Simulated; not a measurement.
# O, LDA: a self-consistent calculation at fixed positions

Program: an electronic-structure code (development build), plane waves with its own PAW datasets. The system is an isolated atom, molecule or cluster in a periodic box.

## Input

Lengths are in Å, energies in eV and positions fractional. Keys for the starting density, mixing and convergence are left out.

```yaml
crystal:
  lattice:
    - [9.608289, 0.0, 0.0]
    - [0.0, 11.680179, 0.0]
    - [0.0, 0.0, 10.194461]
  atoms:
    - { symbol: O, position: [0.138825, 0.69891, 0.124823] }
kpoints:
  mp_grid: { grid: [1, 1, 1], shift: [0.0, 0.0, 0.0] }
magnetization:
  spin_polarized: false
scf:
  occupations: { method: fermi_dirac, width: 0.1007 }
  lower_state_search: "off"
hamiltonian:
  pseudopotentials: { kind: paw }
  xc: lda
basis:
  ecutwfc: 420
```

## Result

- Free energy: -547.3522 eV per cell, -547.3522 eV per atom (its zero depends on the PAW datasets)
- Energy extrapolated to zero smearing: -547.1599 eV per cell
- Valence electrons: 6
- k-points at the start of the run: 1
- Spin: not polarised

Electrons near each atom are the smooth valence density's integral over a sphere (radii in Å: O 0.95). The spheres may overlap, only waves up to 11 Å⁻¹ are summed, and the values aren't ionic charges.

| Atom | Electrons |
|---|---|
| O 1 | 4.99 |

Long-wave Fourier components of the smooth valence density, as its integral over the cell times exp(-iG·r), in electrons:

| h k l | d, Å | Re | Im |
|---|---|---|---|
| 0 1 0 | 11.680 | -1.84 | 5.55 |
| 0 0 1 | 10.194 | 4.10 | -4.09 |
| 1 0 0 | 9.608 | 3.71 | -4.42 |
| 0 1 1 | 7.681 | 2.53 | 5.05 |
| 0 1 -1 | 7.681 | -5.05 | 2.54 |
| 1 1 0 | 7.420 | 2.95 | 4.79 |
| 1 -1 0 | 7.420 | -5.23 | -2.07 |
| 1 0 1 | 6.992 | -0.48 | -5.56 |
| 1 0 -1 | 6.992 | 5.56 | -0.49 |
| 1 1 1 | 5.999 | 5.29 | 1.27 |
| 1 1 -1 | 5.999 | -1.26 | 5.30 |
| 1 -1 1 | 5.999 | -5.00 | 2.15 |
| 1 -1 -1 | 5.999 | -2.16 | -4.99 |
| 0 2 0 | 5.840 | -4.34 | -3.24 |

This state isn't known to be the ground state.
